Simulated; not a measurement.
# K2H2Cl2, PBE: a self-consistent calculation at fixed positions

Program: an electronic-structure code (development build), plane waves with its own PAW datasets. The cell is a known structure type with other elements put in, at an estimated volume. It was generated, and needn't be a real material.

## Input

Lengths are in Å, energies in eV and positions fractional. Keys for the starting density, mixing and convergence are left out.

```yaml
crystal:
  lattice:
    - [4.411282, 0.0, 0.0]
    - [0.0, 4.411282, 0.0]
    - [0.0, 0.0, 7.207362]
  atoms:
    - { symbol: K, position: [0.0, 0.5, 0.215] }
    - { symbol: K, position: [0.5, 0.0, 0.785] }
    - { symbol: H, position: [0.0, 0.0, 0.0] }
    - { symbol: H, position: [0.5, 0.5, 0.0] }
    - { symbol: Cl, position: [0.0, 0.5, 0.65] }
    - { symbol: Cl, position: [0.5, 0.0, 0.35] }
kpoints:
  mp_grid: { grid: [4, 4, 3], shift: [0.5, 0.5, 0.0] }
magnetization:
  spin_polarized: false
scf:
  occupations: { method: fermi_dirac }
  lower_state_search: "off"
hamiltonian:
  pseudopotentials: { kind: paw }
  xc: pbe
basis:
  ecutwfc: 420
```

## Result

- Free energy: -5267.9558 eV per cell, -877.9926 eV per atom (its zero depends on the PAW datasets)
- Energy extrapolated to zero smearing: -5267.8410 eV per cell
- Valence electrons: 34
- k-points at the start of the run: 6
- Spin: not polarised

Electrons near each atom are the smooth valence density's integral over a sphere (radii in Å: K 1.40, H 0.66, Cl 1.28). The spheres may overlap, only waves up to 11 Å⁻¹ are summed, and the values aren't ionic charges.

| Atom | Electrons |
|---|---|
| K 1 | 7.83 |
| K 2 | 7.83 |
| H 3 | 0.49 |
| H 4 | 0.49 |
| Cl 5 | 6.10 |
| Cl 6 | 6.10 |

Long-wave Fourier components of the smooth valence density, as its integral over the cell times exp(-iG·r), in electrons:

| h k l | d, Å | Re | Im |
|---|---|---|---|
| 0 0 1 | 7.207 | -2.14 | 0.00 |
| 0 1 1 | 3.763 | 0.00 | 4.28 |
| 0 1 -1 | 3.763 | 0.00 | -4.28 |
| 1 0 1 | 3.763 | 0.00 | -4.28 |
| 1 0 -1 | 3.763 | 0.00 | 4.28 |
| 0 0 2 | 3.604 | -11.8 | 0.00 |
| 1 1 0 | 3.119 | -16.5 | 0.00 |
| 1 -1 0 | 3.119 | -16.5 | 0.00 |
| 1 1 1 | 2.863 | 2.89 | 0.00 |
| 1 1 -1 | 2.863 | 2.89 | 0.00 |
| 1 -1 1 | 2.863 | 2.89 | 0.00 |
| 1 -1 -1 | 2.863 | 2.89 | 0.00 |
| 0 1 2 | 2.791 | 0.00 | 9.97 |
| 0 1 -2 | 2.791 | 0.00 | -9.97 |

This state isn't known to be the ground state.
